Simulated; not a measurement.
# CePd, a composed functional: a self-consistent calculation at fixed positions

Program: an electronic-structure code (development build), plane waves with its own PAW datasets. The cell is a known structure type with other elements put in, at an estimated volume. It was generated, and needn't be a real material.

## Input

Lengths are in Å, energies in eV and positions fractional. Keys for the starting density, mixing and convergence are left out.

```yaml
crystal:
  lattice:
    - [3.58544627, 0.0, 0.0]
    - [0.0, 3.58544627, 0.0]
    - [0.0, 0.0, 3.58544627]
  atoms:
    - { symbol: Ce, position: [0.5, 0.5, 0.5] }
    - { symbol: Pd, position: [0.0, 0.0, 0.0] }
kpoints:
  mp_grid: { grid: [5, 5, 5], shift: [0.0, 0.0, 0.0] }
magnetization:
  spin_polarized: false
scf:
  occupations: { method: fermi_dirac }
  lower_state_search: "off"
hamiltonian:
  pseudopotentials: { kind: paw }
  xc:
    exchange: { pbe: { weight: 1.0, kappa: 0.938, mu: 0.1816 } }
    correlation: { pbe: { weight: 1.0, beta: 0.068 } }
basis:
  ecutwfc: 420
```

## Result

- Free energy: -13483.7817 eV per cell, -6741.8909 eV per atom (its zero depends on the PAW datasets)
- Energy extrapolated to zero smearing: -13483.6677 eV per cell
- Valence electrons: 30
- k-points at the start of the run: 10
- Spin: not polarised

Electrons near each atom are the smooth valence density's integral over a sphere (radii in Å: Ce 1.40, Pd 1.40). The spheres may overlap, only waves up to 11 Å⁻¹ are summed, and the values aren't ionic charges.

| Atom | Electrons |
|---|---|
| Ce 1 | 9.36 |
| Pd 2 | 17.28 |

Long-wave Fourier components of the smooth valence density, as the integral over the cell of the density times exp(-iG·r), in electrons:

| h k l | d, Å | Re | Im |
|---|---|---|---|
| 0 0 1 | 3.585 | 7.28 | 0.00 |
| 0 1 0 | 3.585 | 7.28 | 0.00 |
| 1 0 0 | 3.585 | 7.28 | 0.00 |
| 0 1 1 | 2.535 | 13.2 | 0.00 |
| 0 1 -1 | 2.535 | 13.2 | 0.00 |
| 1 0 1 | 2.535 | 13.2 | 0.00 |
| 1 0 -1 | 2.535 | 13.2 | 0.00 |
| 1 1 0 | 2.535 | 13.2 | 0.00 |
| 1 -1 0 | 2.535 | 13.2 | 0.00 |
| 1 1 1 | 2.070 | 5.87 | 0.00 |
| 1 1 -1 | 2.070 | 5.87 | 0.00 |
| 1 -1 1 | 2.070 | 5.87 | 0.00 |
| 1 -1 -1 | 2.070 | 5.87 | 0.00 |
| 0 0 2 | 1.793 | 6.91 | 0.00 |

This state isn't known to be the ground state. Spin polarisation was switched off, and a magnetic state may lie much lower.
